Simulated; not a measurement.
# Br8Pa2, r2SCAN: a self-consistent calculation at fixed positions

Program: an electronic-structure code (development build), plane waves with its own PAW datasets. The cell is disordered. It was generated, and needn't be a real material.

## Input

Lengths are in Å, energies in eV and positions fractional. Keys for the starting density, mixing and convergence are left out.

```yaml
crystal:
  lattice:
    - [6.846014, -1.157362, 0.731514]
    - [-0.333559, 7.785704, 1.378539]
    - [0.966027, -1.064671, 6.550877]
  atoms:
    - { symbol: Br, position: [0.116396, 0.060519, 0.679352] }
    - { symbol: Br, position: [0.316961, 0.896919, 0.223082] }
    - { symbol: Br, position: [0.090239, 0.672391, 0.965627] }
    - { symbol: Br, position: [0.663826, 0.656902, 0.224897] }
    - { symbol: Br, position: [0.43856, 0.843717, 0.614314] }
    - { symbol: Br, position: [0.871166, 0.970444, 0.375104] }
    - { symbol: Br, position: [0.737477, 0.098228, 0.009603] }
    - { symbol: Br, position: [0.772169, 0.732414, 0.759786] }
    - { symbol: Pa, position: [0.254854, 0.335319, 0.189609] }
    - { symbol: Pa, position: [0.619891, 0.310161, 0.593273] }
kpoints:
  mp_grid: { grid: [3, 3, 3], shift: [0.0, 0.5, 0.5] }
magnetization:
  spin_polarized: false
scf:
  occupations: { method: fermi_dirac }
  lower_state_search: "off"
hamiltonian:
  pseudopotentials: { kind: paw }
  xc: r2scan
total_charge: 2
basis:
  ecutwfc: 500
```

## Result

- Free energy: -49664.1530 eV per cell, -4966.4153 eV per atom (its zero depends on the PAW datasets)
- Energy extrapolated to zero smearing: -49663.7831 eV per cell
- Valence electrons: 80
- k-points at the start of the run: 14
- Spin: not polarised

Electrons near each atom are the smooth valence density's integral over a sphere (radii in Å: Br 1.40, Pa 1.40). The spheres may overlap, only waves up to 11 Å⁻¹ are summed, and the values aren't ionic charges.

| Atom | Electrons |
|---|---|
| Br 1 | 5.86 |
| Br 2 | 5.83 |
| Br 3 | 5.82 |
| Br 4 | 5.88 |
| Br 5 | 5.79 |
| Br 6 | 5.90 |
| Br 7 | 5.86 |
| Br 8 | 5.84 |
| Pa 9 | 9.33 |
| Pa 10 | 9.32 |

Long-wave Fourier components of the smooth valence density, as its integral over the cell times exp(-iG·r), in electrons:

| h k l | d, Å | Re | Im |
|---|---|---|---|
| 0 1 0 | 7.761 | 8.90 | 1.93 |
| 1 0 0 | 6.593 | -4.67 | 3.19 |
| 0 0 1 | 6.446 | -1.62 | -3.43 |
| 1 -1 0 | 5.593 | 7.31 | -2.48 |
| 1 0 1 | 5.417 | -1.00 | -4.09 |
| 0 1 1 | 5.115 | -6.50 | 5.95 |
| 0 1 -1 | 4.815 | -2.98 | 1.31 |
| 1 -1 1 | 4.688 | 4.84 | -0.84 |
| 1 1 0 | 4.600 | 1.40 | 2.40 |
| 1 1 1 | 4.231 | -5.50 | 12.9 |
| 1 0 -1 | 4.080 | 13.0 | -4.89 |
| 0 2 0 | 3.880 | -8.11 | 4.39 |
| 1 -1 -1 | 3.876 | -10.5 | 9.29 |
| 1 -2 0 | 3.673 | -3.15 | 7.63 |

This state isn't known to be the ground state.
